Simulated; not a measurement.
# Au3Pr3In3, PBE: a self-consistent calculation at fixed positions

Program: an electronic-structure code (development build), plane waves with its own PAW datasets. The cell is a known structure type with other elements put in, at an estimated volume. It was generated, and needn't be a real material.

## Input

Lengths are in Å, energies in eV and positions fractional. Keys for the starting density, mixing and convergence are left out.

```yaml
crystal:
  lattice:
    - [3.87524278, 6.71211543, 0.0]
    - [-3.87524278, 6.71211543, 0.0]
    - [0.0, 0.0, 3.93721789]
  atoms:
    - { symbol: Au, position: [0.3333, 0.3334, 0.0] }
    - { symbol: Au, position: [0.6667, 0.6666, 0.0] }
    - { symbol: Pr, position: [0.585, 0.415, 0.5], spin: 2.0 }
    - { symbol: Pr, position: [0.415, 0.0, 0.5], spin: 2.0 }
    - { symbol: Pr, position: [0.0, 0.585, 0.5], spin: 2.0 }
    - { symbol: Au, position: [0.0, 0.0, 0.5] }
    - { symbol: In, position: [0.245, 0.755, 0.0] }
    - { symbol: In, position: [0.755, 0.0, 0.0] }
    - { symbol: In, position: [0.0, 0.245, 0.0] }
kpoints:
  mp_grid: { grid: [3, 3, 5], shift: [0.0, 0.0, 0.5] }
magnetization:
  spin_polarized: true
scf:
  occupations: { method: fermi_dirac }
hamiltonian:
  pseudopotentials: { kind: paw }
  xc: pbe
basis:
  ecutwfc: 420
```

## Result

- Free energy: -77051.0544 eV per cell, -8561.2283 eV per atom (its zero depends on the PAW datasets)
- Energy extrapolated to zero smearing: -77050.7474 eV per cell
- Valence electrons: 135
- k-points at the start of the run: 23 (the crystal's symmetry wasn't imposed)
- Spin: collinear
- Total spin moment of the cell: about 7.0 μB

Electrons near each atom are the smooth valence density's integral over a sphere (radii in Å: Au 1.40, Pr 1.40, In 1.40). The spheres may overlap, only waves up to 11 Å⁻¹ are summed, and the values aren't ionic charges. The spin moments are the program's own, from other spheres that don't overlap.

| Atom | Electrons | Spin moment, μB |
|---|---|---|
| Au 1 | 17.97 | 0.01 |
| Au 2 | 17.97 | 0.01 |
| Pr 3 | 10.49 | 2.14 |
| Pr 4 | 10.49 | 2.14 |
| Pr 5 | 10.49 | 2.14 |
| Au 6 | 18.08 | 0.01 |
| In 7 | 11.62 | 0.00 |
| In 8 | 11.62 | 0.00 |
| In 9 | 11.62 | 0.00 |

Long-wave Fourier components of the smooth valence density, as its integral over the cell times exp(-iG·r), in electrons:

| h k l | d, Å | Re | Im |
|---|---|---|---|
| 0 1 0 | 6.712 | 4.42 | 0.00 |
| 1 0 0 | 6.712 | 4.44 | 0.00 |
| 1 1 0 | 6.712 | 4.44 | 0.00 |
| 0 0 1 | 3.937 | 18.9 | 0.00 |
| 1 -1 0 | 3.875 | 24.2 | 3.37 |
| 1 2 0 | 3.875 | 24.2 | 3.37 |
| 2 1 0 | 3.875 | 24.2 | -3.37 |
| 0 1 1 | 3.396 | -12.3 | 0.00 |
| 0 1 -1 | 3.396 | -12.3 | 0.00 |
| 1 0 1 | 3.396 | -12.3 | 0.00 |
| 1 0 -1 | 3.396 | -12.3 | 0.00 |
| 1 1 1 | 3.396 | -12.3 | 0.00 |
| 1 1 -1 | 3.396 | -12.3 | 0.00 |
| 0 2 0 | 3.356 | 4.46 | 0.00 |

This state isn't known to be the ground state. An open f shell has many self-consistent states, and a run often ends in a higher one.
